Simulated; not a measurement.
# Ni2TiIn, PBE with spin-orbit coupling: a self-consistent calculation at fixed positions

Program: an electronic-structure code (development build), plane waves with its own PAW datasets. The cell is a known structure type with other elements put in, at an estimated volume. It was generated, and needn't be a real material.

## Input

Lengths are in Å, energies in eV and positions fractional. Keys for the starting density, mixing and convergence are left out.

```yaml
crystal:
  lattice:
    - [0.0, 3.011501, 3.011501]
    - [3.011501, 0.0, 3.011501]
    - [3.011501, 3.011501, 0.0]
  atoms:
    - { symbol: Ni, position: [0.25, 0.25, 0.25] }
    - { symbol: Ni, position: [0.75, 0.75, 0.75] }
    - { symbol: Ti, position: [0.5, 0.5, 0.5] }
    - { symbol: In, position: [0.0, 0.0, 0.0] }
kpoints:
  mp_grid: { grid: [5, 5, 5], shift: [0.0, 0.0, 0.0] }
magnetization:
  noncollinear: true
  spin_orbit: true
scf:
  occupations: { method: fermi_dirac }
hamiltonian:
  pseudopotentials: { kind: paw_fr }
  xc: pbe
basis:
  ecutwfc: 420
```

## Result

- Free energy: -19780.9274 eV per cell, -4945.2319 eV per atom (its zero depends on the PAW datasets)
- Energy extrapolated to zero smearing: -19780.8688 eV per cell
- Valence electrons: 61
- k-points at the start of the run: 10
- Spin: spinor wavefunctions, with every site's spin moment under 0.01 μB

Electrons near each atom are the smooth valence density's integral over a sphere (radii in Å: Ni 1.38, Ti 1.40, In 1.40). The spheres may overlap, only waves up to 11 Å⁻¹ are summed, and the values aren't ionic charges.

| Atom | Electrons |
|---|---|
| Ni 1 | 17.88 |
| Ni 2 | 17.88 |
| Ti 3 | 11.10 |
| In 4 | 11.98 |

Long-wave Fourier components of the smooth valence density, as its integral over the cell times exp(-iG·r), in electrons:

| h k l | d, Å | Re | Im |
|---|---|---|---|
| 0 0 1 | 3.477 | 0.42 | 0.00 |
| 0 1 0 | 3.477 | 0.42 | 0.00 |
| 1 0 0 | 3.477 | 0.42 | 0.00 |
| 1 1 1 | 3.477 | 0.42 | 0.00 |
| 0 1 1 | 3.011 | -12.4 | 0.00 |
| 1 0 1 | 3.011 | -12.4 | 0.00 |
| 1 1 0 | 3.011 | -12.4 | 0.00 |
| 1 2 1 | 2.130 | 32.3 | 0.00 |
| 2 1 1 | 2.130 | 32.3 | 0.00 |
| 0 1 -1 | 2.130 | 32.3 | 0.00 |
| 1 0 -1 | 2.130 | 32.3 | 0.00 |
| 1 1 2 | 2.130 | 32.3 | 0.00 |
| 1 -1 0 | 2.130 | 32.3 | 0.00 |
| 0 1 2 | 1.816 | -0.13 | 0.00 |

This state isn't known to be the ground state.
